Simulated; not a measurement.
# CdTiSi2O6, r2SCAN: a self-consistent calculation at fixed positions

Program: an electronic-structure code (development build), plane waves with its own PAW datasets. The cell is disordered. It was generated, and needn't be a real material.

## Input

Lengths are in Å, energies in eV and positions fractional. Keys for the starting density, mixing and convergence are left out.

```yaml
crystal:
  lattice:
    - [4.893873, 0.259824, -0.280013]
    - [0.154541, 5.103992, -0.094743]
    - [0.466932, -0.070538, 5.272621]
  atoms:
    - { symbol: Cd, position: [0.086734, 0.53021, 0.509266] }
    - { symbol: Ti, position: [0.37909, 0.15903, 0.092127] }
    - { symbol: Si, position: [0.64747, 0.6567, 0.207204] }
    - { symbol: Si, position: [0.578813, 0.523421, 0.74171] }
    - { symbol: O, position: [0.882887, 0.043015, 0.206475] }
    - { symbol: O, position: [0.111739, 0.010165, 0.532364] }
    - { symbol: O, position: [0.890349, 0.332654, 0.985344] }
    - { symbol: O, position: [0.74168, 0.152047, 0.53799] }
    - { symbol: O, position: [0.870313, 0.810383, 0.8685] }
    - { symbol: O, position: [0.469162, 0.937072, 0.651668] }
kpoints:
  mp_grid: { grid: [4, 4, 4], shift: [0.0, 0.0, 0.5] }
magnetization:
  spin_polarized: false
scf:
  occupations: { method: gaussian, width: 0.0206 }
  lower_state_search: "off"
hamiltonian:
  pseudopotentials: { kind: paw }
  xc: r2scan
basis:
  ecutwfc: 500
```

## Result

- Free energy: -15441.3504 eV per cell, -1544.1350 eV per atom (its zero depends on the PAW datasets)
- Energy extrapolated to zero smearing: -15441.3496 eV per cell
- Valence electrons: 76
- k-points at the start of the run: 32
- Spin: not polarised

Electrons near each atom are the smooth valence density's integral over a sphere (radii in Å: Cd 1.40, Ti 1.40, Si 1.40, O 0.95). The spheres may overlap, only waves up to 11 Å⁻¹ are summed, and the values aren't ionic charges.

| Atom | Electrons |
|---|---|
| Cd 1 | 18.63 |
| Ti 2 | 10.23 |
| Si 3 | 3.00 |
| Si 4 | 3.12 |
| O 5 | 5.33 |
| O 6 | 5.33 |
| O 7 | 5.45 |
| O 8 | 5.35 |
| O 9 | 5.42 |
| O 10 | 5.38 |

Long-wave Fourier components of the smooth valence density, as its integral over the cell times exp(-iG·r), in electrons:

| h k l | d, Å | Re | Im |
|---|---|---|---|
| 0 0 1 | 5.289 | -11.6 | 1.93 |
| 0 1 0 | 5.087 | 2.59 | -6.11 |
| 1 0 0 | 4.889 | 14.5 | -0.56 |
| 0 1 -1 | 3.726 | 16.0 | -4.67 |
| 1 1 0 | 3.685 | -12.0 | 8.47 |
| 1 0 1 | 3.650 | -13.3 | 8.46 |
| 0 1 1 | 3.609 | 0.72 | -8.49 |
| 1 0 -1 | 3.532 | -9.67 | 8.69 |
| 1 -1 0 | 3.384 | -11.8 | 1.55 |
| 1 1 1 | 3.026 | 1.60 | -9.27 |
| 1 1 -1 | 3.021 | -0.95 | -4.81 |
| 1 -1 1 | 2.909 | 15.4 | -13.5 |
| 1 -1 -1 | 2.795 | 15.0 | -4.29 |
| 0 0 2 | 2.644 | 19.7 | -12.0 |

This state isn't known to be the ground state.
